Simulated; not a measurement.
# Gd4Si4, PBE: a self-consistent calculation at fixed positions

Program: an electronic-structure code (development build), plane waves with its own PAW datasets. The cell matches entry 9007791 of the Crystallography Open Database, at 1.014 times its volume per atom.

## Input

Lengths are in Å, energies in eV and positions fractional. Keys for the starting density, mixing and convergence are left out.

```yaml
crystal:
  lattice:
    - [8.01110734, 0.0, 0.0]
    - [0.0, 3.8764395, 0.0]
    - [0.0, 0.0, 5.78049674]
  atoms:
    - { symbol: Gd, position: [0.1791, 0.25, 0.3857], spin: 7.0 }
    - { symbol: Gd, position: [0.3209, 0.75, 0.8857], spin: 7.0 }
    - { symbol: Gd, position: [0.6791, 0.25, 0.1143], spin: 7.0 }
    - { symbol: Gd, position: [0.8209, 0.75, 0.6143], spin: 7.0 }
    - { symbol: Si, position: [0.5371, 0.25, 0.6269] }
    - { symbol: Si, position: [0.9629, 0.75, 0.1269] }
    - { symbol: Si, position: [0.0371, 0.25, 0.8731] }
    - { symbol: Si, position: [0.4629, 0.75, 0.3731] }
kpoints:
  mp_grid: { grid: [3, 5, 3], shift: [0.5, 0.5, 0.0] }
magnetization:
  spin_polarized: true
scf:
  occupations: { method: fermi_dirac }
hamiltonian:
  pseudopotentials: { kind: paw }
  xc: pbe
basis:
  ecutwfc: 420
```

## Result

- Free energy: -39878.6843 eV per cell, -4984.8355 eV per atom (its zero depends on the PAW datasets)
- Energy extrapolated to zero smearing: -39878.5863 eV per cell
- Valence electrons: 88
- k-points at the start of the run: 12
- Spin: collinear
- Total spin moment of the cell: about 29.0 μB

Electrons near each atom are the smooth valence density's integral over a sphere (radii in Å: Gd 1.40, Si 1.40). The spheres may overlap, only waves up to 11 Å⁻¹ are summed, and the values aren't ionic charges. The spin moments are the program's own, from other spheres that don't overlap.

| Atom | Electrons | Spin moment, μB |
|---|---|---|
| Gd 1 | 15.76 | 7.04 |
| Gd 2 | 15.76 | 7.04 |
| Gd 3 | 15.76 | 7.04 |
| Gd 4 | 15.76 | 7.04 |
| Si 5 | 3.41 | -0.04 |
| Si 6 | 3.41 | -0.04 |
| Si 7 | 3.41 | -0.04 |
| Si 8 | 3.41 | -0.04 |

Long-wave Fourier components of the smooth valence density, as its integral over the cell times exp(-iG·r), in electrons:

| h k l | d, Å | Re | Im |
|---|---|---|---|
| 1 0 1 | 4.688 | -11.5 | 0.00 |
| 1 0 -1 | 4.688 | -11.5 | 0.00 |
| 2 0 0 | 4.006 | -25.1 | 0.00 |
| 2 0 1 | 3.292 | -21.1 | 0.00 |
| 2 0 -1 | 3.292 | 21.1 | 0.00 |
| 0 1 1 | 3.220 | -25.1 | 0.00 |
| 0 1 -1 | 3.220 | 25.1 | 0.00 |
| 1 1 1 | 2.987 | 27.4 | 0.00 |
| 1 1 -1 | 2.987 | 27.4 | 0.00 |
| 1 -1 1 | 2.987 | -27.4 | 0.00 |
| 1 -1 -1 | 2.987 | -27.4 | 0.00 |
| 0 0 2 | 2.890 | 5.07 | 0.00 |
| 2 1 0 | 2.786 | -31.7 | 0.00 |
| 2 -1 0 | 2.786 | 31.7 | 0.00 |

This state isn't known to be the ground state.
